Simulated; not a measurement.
# Cl4F12, a composed functional: a self-consistent calculation at fixed positions

Program: an electronic-structure code (development build), plane waves with its own PAW datasets. The cell is strained, with displaced atoms. It was generated, and needn't be a real material.

## Input

Lengths are in Å, energies in eV and positions fractional. Keys for the starting density, mixing and convergence are left out.

```yaml
crystal:
  lattice:
    - [8.955722, 0.006843, 0.051846]
    - [0.004725, 6.17068, 0.0036]
    - [0.026569, 0.002672, 4.599843]
  atoms:
    - { symbol: Cl, position: [0.158728, 0.248251, 0.381844] }
    - { symbol: Cl, position: [0.342551, 0.744963, 0.884714] }
    - { symbol: Cl, position: [0.659148, 0.251776, 0.118409] }
    - { symbol: Cl, position: [0.843035, 0.751838, 0.622818] }
    - { symbol: F, position: [0.04289, 0.249246, 0.103659] }
    - { symbol: F, position: [0.456257, 0.756886, 0.607911] }
    - { symbol: F, position: [0.541837, 0.25684, 0.405628] }
    - { symbol: F, position: [0.956364, 0.749553, 0.896174] }
    - { symbol: F, position: [0.15298, 0.533042, 0.35437] }
    - { symbol: F, position: [0.349331, 0.463647, 0.86898] }
    - { symbol: F, position: [0.649445, 0.969225, 0.132468] }
    - { symbol: F, position: [0.850423, 0.035083, 0.633285] }
    - { symbol: F, position: [0.846477, 0.471485, 0.642634] }
    - { symbol: F, position: [0.650238, 0.526671, 0.149803] }
    - { symbol: F, position: [0.348015, 0.029447, 0.85905] }
    - { symbol: F, position: [0.148689, 0.968093, 0.364242] }
kpoints:
  mp_grid: { grid: [2, 3, 4], shift: [0.5, 0.0, 0.0] }
magnetization:
  spin_polarized: false
scf:
  occupations: { method: fermi_dirac }
  lower_state_search: "off"
hamiltonian:
  pseudopotentials: { kind: paw }
  xc:
    exchange: { pbe: { weight: 1.0, kappa: 0.615, mu: 0.2607 } }
    correlation: { pbe: { weight: 1.0, beta: 0.071 } }
basis:
  ecutwfc: 420
```

## Result

- Free energy: -14038.6461 eV per cell, -877.4154 eV per atom (its zero depends on the PAW datasets)
- Energy extrapolated to zero smearing: -14038.6461 eV per cell
- Valence electrons: 112
- k-points at the start of the run: 12
- Spin: not polarised

Electrons near each atom are the smooth valence density's integral over a sphere (radii in Å: Cl 1.28, F 0.96). The spheres may overlap, only waves up to 11 Å⁻¹ are summed, and the values aren't ionic charges.

| Atom | Electrons |
|---|---|
| Cl 1 | 6.81 |
| Cl 2 | 6.91 |
| Cl 3 | 6.85 |
| Cl 4 | 6.94 |
| F 5 | 6.66 |
| F 6 | 6.69 |
| F 7 | 6.64 |
| F 8 | 6.69 |
| F 9 | 6.65 |
| F 10 | 6.66 |
| F 11 | 6.65 |
| F 12 | 6.65 |
| F 13 | 6.67 |
| F 14 | 6.68 |
| F 15 | 6.65 |
| F 16 | 6.66 |

Long-wave Fourier components of the smooth valence density, as its integral over the cell times exp(-iG·r), in electrons:

| h k l | d, Å | Re | Im |
|---|---|---|---|
| 1 0 0 | 8.955 | -0.08 | -0.09 |
| 0 1 0 | 6.171 | -0.09 | -0.32 |
| 1 1 0 | 5.085 | 0.57 | 0.02 |
| 1 -1 0 | 5.078 | 0.25 | -0.46 |
| 0 0 1 | 4.600 | 0.12 | 0.07 |
| 2 0 0 | 4.478 | -2.36 | 0.15 |
| 1 0 1 | 4.111 | -7.17 | -0.60 |
| 1 0 -1 | 4.072 | -6.54 | -0.21 |
| 0 1 1 | 3.690 | -18.2 | 1.08 |
| 0 1 -1 | 3.686 | 17.3 | -0.73 |
| 2 1 0 | 3.627 | -17.0 | 0.33 |
| 2 -1 0 | 3.621 | 18.1 | -0.02 |
| 1 1 1 | 3.424 | -0.79 | -0.36 |
| 1 -1 1 | 3.418 | 0.28 | 0.45 |

This state isn't known to be the ground state.
